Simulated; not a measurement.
# Fe6Al4Ir6, a composed functional: a self-consistent calculation at fixed positions

Program: an electronic-structure code (development build), plane waves with its own PAW datasets. The cell is a known structure type with other elements put in, at an estimated volume. It was generated, and needn't be a real material.

## Input

Lengths are in Å, energies in eV and positions fractional. Keys for the starting density, mixing and convergence are left out.

```yaml
crystal:
  lattice:
    - [4.570479, 0.0, 0.0]
    - [-1.211356, 6.097146, 0.0]
    - [-2.021615, -1.883406, 6.831241]
  atoms:
    - { symbol: Fe, position: [0.0379, 0.29782, 0.41027] }
    - { symbol: Fe, position: [0.9621, 0.70218, 0.58973] }
    - { symbol: Fe, position: [0.13449, 0.31956, 0.05623] }
    - { symbol: Fe, position: [0.86551, 0.68044, 0.94377] }
    - { symbol: Fe, position: [0.36147, 0.02378, 0.22702] }
    - { symbol: Fe, position: [0.63853, 0.97622, 0.77298] }
    - { symbol: Al, position: [0.0633, 0.6522, 0.2757] }
    - { symbol: Al, position: [0.9367, 0.3478, 0.7243] }
    - { symbol: Al, position: [0.4058, 0.6734, 0.0383] }
    - { symbol: Al, position: [0.5942, 0.3266, 0.9617] }
    - { symbol: Ir, position: [0.2808, 0.0509, 0.5372] }
    - { symbol: Ir, position: [0.7192, 0.9491, 0.4628] }
    - { symbol: Ir, position: [0.5428, 0.4147, 0.3476] }
    - { symbol: Ir, position: [0.4572, 0.5853, 0.6524] }
    - { symbol: Ir, position: [0.8222, 0.0191, 0.1174] }
    - { symbol: Ir, position: [0.1778, 0.9809, 0.8826] }
kpoints:
  mp_grid: { grid: [4, 3, 3], shift: [0.5, 0.0, 0.0] }
magnetization:
  spin_polarized: false
scf:
  occupations: { method: fermi_dirac, width: 0.0382 }
  lower_state_search: "off"
hamiltonian:
  pseudopotentials: { kind: paw }
  xc:
    exchange: { pbe: { weight: 1.0, kappa: 0.546, mu: 0.1505 } }
    correlation: pbe
basis:
  ecutwfc: 420
```

## Result

- Free energy: -99742.9475 eV per cell, -6233.9342 eV per atom (its zero depends on the PAW datasets)
- Energy extrapolated to zero smearing: -99742.8993 eV per cell
- Valence electrons: 210
- k-points at the start of the run: 18
- Spin: not polarised

Electrons near each atom are the smooth valence density's integral over a sphere (radii in Å: Fe 1.40, Al 1.40, Ir 1.40). The spheres may overlap, only waves up to 11 Å⁻¹ are summed, and the values aren't ionic charges.

| Atom | Electrons |
|---|---|
| Fe 1 | 16.89 |
| Fe 2 | 16.89 |
| Fe 3 | 16.92 |
| Fe 4 | 16.92 |
| Fe 5 | 17.15 |
| Fe 6 | 17.15 |
| Al 7 | 2.58 |
| Al 8 | 2.58 |
| Al 9 | 2.93 |
| Al 10 | 2.93 |
| Ir 11 | 16.74 |
| Ir 12 | 16.74 |
| Ir 13 | 16.46 |
| Ir 14 | 16.46 |
| Ir 15 | 16.69 |
| Ir 16 | 16.69 |

Long-wave Fourier components of the smooth valence density, as its integral over the cell times exp(-iG·r), in electrons:

| h k l | d, Å | Re | Im |
|---|---|---|---|
| 0 0 1 | 6.831 | -13.8 | 0.00 |
| 0 1 0 | 5.878 | 35.3 | 0.00 |
| 0 1 -1 | 5.189 | 43.0 | 0.00 |
| 1 0 -1 | 4.279 | 22.0 | 0.00 |
| 1 0 0 | 4.239 | 8.37 | 0.00 |
| 1 -1 0 | 3.972 | 21.1 | 0.00 |
| 0 1 1 | 3.965 | -27.0 | 0.00 |
| 1 -1 -1 | 3.637 | -3.64 | 0.00 |
| 0 0 2 | 3.416 | 20.2 | 0.00 |
| 0 1 -2 | 3.368 | -17.7 | 0.00 |
| 1 1 -1 | 3.306 | 1.14 | 0.00 |
| 1 -1 1 | 3.261 | 8.14 | 0.00 |
| 1 0 -2 | 3.220 | 46.3 | 0.00 |
| 1 0 1 | 3.170 | 8.29 | 0.00 |

This state isn't known to be the ground state.
